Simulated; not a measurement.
# Nb4Hf6Ga6, a composed functional: a self-consistent calculation at fixed positions

Program: an electronic-structure code (development build), plane waves with its own PAW datasets. The cell matches entry 1523236 of the Crystallography Open Database, at 1.040 times its volume per atom.

## Input

Lengths are in Å, energies in eV and positions fractional. Keys for the starting density, mixing and convergence are left out.

```yaml
crystal:
  lattice:
    - [7.98160386, 0.0, 0.0]
    - [-3.99080193, 6.91226749, 0.0]
    - [0.0, 0.0, 5.51793327]
  atoms:
    - { symbol: Nb, position: [0.3333, 0.6667, 0.0] }
    - { symbol: Nb, position: [0.6666, 0.3333, 0.5] }
    - { symbol: Nb, position: [0.6667, 0.3333, 0.0] }
    - { symbol: Nb, position: [0.3334, 0.6667, 0.5] }
    - { symbol: Hf, position: [0.244, 0.0, 0.25] }
    - { symbol: Hf, position: [0.244, 0.244, 0.75] }
    - { symbol: Hf, position: [0.0, 0.244, 0.25] }
    - { symbol: Hf, position: [0.756, 0.0, 0.75] }
    - { symbol: Hf, position: [0.756, 0.756, 0.25] }
    - { symbol: Hf, position: [0.0, 0.756, 0.75] }
    - { symbol: Ga, position: [0.61, 0.0, 0.25] }
    - { symbol: Ga, position: [0.61, 0.61, 0.75] }
    - { symbol: Ga, position: [0.0, 0.61, 0.25] }
    - { symbol: Ga, position: [0.39, 0.0, 0.75] }
    - { symbol: Ga, position: [0.39, 0.39, 0.25] }
    - { symbol: Ga, position: [0.0, 0.39, 0.75] }
kpoints:
  mp_grid: { grid: [3, 3, 3], shift: [0.0, 0.0, 0.0] }
magnetization:
  spin_polarized: false
scf:
  occupations: { method: gaussian, width: 0.038 }
hamiltonian:
  pseudopotentials: { kind: paw }
  xc: { exchange: { pbe: 0.8, rpbe: 0.2 }, correlation: lyp }
basis:
  ecutwfc: 420
```

## Result

- Free energy: -135190.1193 eV per cell, -8449.3825 eV per atom (its zero depends on the PAW datasets)
- Energy extrapolated to zero smearing: -135190.1193 eV per cell
- Valence electrons: 286
- k-points at the start of the run: 10
- Spin: not polarised

Electrons near each atom are the smooth valence density's integral over a sphere (radii in Å: Nb 1.40, Hf 1.40, Ga 1.40). The spheres may overlap, only waves up to 11 Å⁻¹ are summed, and the values aren't ionic charges.

| Atom | Electrons |
|---|---|
| Nb 1 | 11.33 |
| Nb 2 | 11.33 |
| Nb 3 | 11.33 |
| Nb 4 | 11.33 |
| Hf 5 | 23.89 |
| Hf 6 | 23.90 |
| Hf 7 | 23.90 |
| Hf 8 | 23.89 |
| Hf 9 | 23.90 |
| Hf 10 | 23.90 |
| Ga 11 | 12.42 |
| Ga 12 | 12.42 |
| Ga 13 | 12.42 |
| Ga 14 | 12.42 |
| Ga 15 | 12.42 |
| Ga 16 | 12.42 |

Long-wave Fourier components of the smooth valence density, as its integral over the cell times exp(-iG·r), in electrons:

| h k l | d, Å | Re | Im |
|---|---|---|---|
| 1 0 0 | 6.912 | 15.4 | 0.00 |
| 1 -1 0 | 6.912 | 15.4 | 0.00 |
| 0 1 0 | 6.912 | 15.4 | 0.00 |
| 2 -1 0 | 3.991 | -30.4 | 0.00 |
| 1 1 0 | 3.991 | -30.4 | 0.00 |
| 1 -2 0 | 3.991 | -30.4 | 0.00 |
| 2 0 0 | 3.456 | -26.5 | 0.00 |
| 2 -2 0 | 3.456 | -26.5 | 0.00 |
| 0 2 0 | 3.456 | -26.5 | 0.00 |
| 2 -1 1 | 3.234 | 27.0 | 0.00 |
| 2 -1 -1 | 3.234 | -27.0 | 0.00 |
| 1 1 1 | 3.234 | -27.0 | 0.00 |
| 1 1 -1 | 3.234 | 27.0 | 0.00 |
| 1 -2 1 | 3.234 | -27.0 | 0.00 |

This state isn't known to be the ground state.
